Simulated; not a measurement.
# HgSnF2S4, r2SCAN: a self-consistent calculation at fixed positions

Program: an electronic-structure code (development build), plane waves with its own PAW datasets. The cell is a known structure type with other elements put in, at an estimated volume. It was generated, and needn't be a real material.

## Input

Lengths are in Å, energies in eV and positions fractional. Keys for the starting density, mixing and convergence are left out.

```yaml
crystal:
  lattice:
    - [0.0, 5.544655, 0.0]
    - [5.544655, 0.0, 0.0]
    - [2.772327, 2.772327, -5.395798]
  atoms:
    - { symbol: Hg, position: [0.0, 0.0, 0.0] }
    - { symbol: Sn, position: [0.5, 0.5, 0.0] }
    - { symbol: F, position: [0.25, 0.75, 0.5] }
    - { symbol: F, position: [0.75, 0.25, 0.5] }
    - { symbol: S, position: [0.60342, 0.60342, 0.27356] }
    - { symbol: S, position: [0.39658, 0.87698, 0.72644] }
    - { symbol: S, position: [0.12302, 0.12302, 0.27356] }
    - { symbol: S, position: [0.87698, 0.39658, 0.72644] }
kpoints:
  mp_grid: { grid: [4, 4, 4], shift: [0.0, 0.0, 0.5] }
magnetization:
  spin_polarized: false
scf:
  occupations: { method: gaussian, width: 0.2442 }
  lower_state_search: "off"
hamiltonian:
  pseudopotentials: { kind: paw }
  xc: r2scan
basis:
  ecutwfc: 500
```

## Result

- Free energy: -25102.3540 eV per cell, -3137.7942 eV per atom (its zero depends on the PAW datasets)
- Energy extrapolated to zero smearing: -25102.2423 eV per cell
- Valence electrons: 72
- k-points at the start of the run: 11
- Spin: not polarised

Electrons near each atom are the smooth valence density's integral over a sphere (radii in Å: Hg 1.40, Sn 1.40, F 0.96, S 1.32). The spheres may overlap, only waves up to 11 Å⁻¹ are summed, and the values aren't ionic charges.

| Atom | Electrons |
|---|---|
| Hg 1 | 18.65 |
| Sn 2 | 12.43 |
| F 3 | 6.59 |
| F 4 | 6.59 |
| S 5 | 5.16 |
| S 6 | 5.16 |
| S 7 | 5.16 |
| S 8 | 5.16 |

Long-wave Fourier components of the smooth valence density, as its integral over the cell times exp(-iG·r), in electrons:

| h k l | d, Å | Re | Im |
|---|---|---|---|
| 0 0 1 | 5.396 | 12.6 | 0.00 |
| 0 1 0 | 4.932 | 4.82 | 0.00 |
| 0 1 1 | 4.932 | 4.82 | 0.00 |
| 1 0 0 | 4.932 | 4.82 | 0.00 |
| 1 0 1 | 4.932 | 4.82 | 0.00 |
| 1 1 1 | 3.921 | 12.6 | 0.00 |
| 1 -1 0 | 3.921 | 12.6 | 0.00 |
| 1 1 0 | 3.172 | 32.6 | -11.0 |
| 1 1 2 | 3.172 | 32.6 | 11.0 |
| 1 -1 1 | 3.172 | 32.6 | -11.0 |
| 1 -1 -1 | 3.172 | 32.6 | 11.0 |
| 0 1 2 | 3.018 | 5.00 | 0.00 |
| 0 1 -1 | 3.018 | 5.00 | 0.00 |
| 1 0 2 | 3.018 | 5.00 | 0.00 |

This state isn't known to be the ground state.
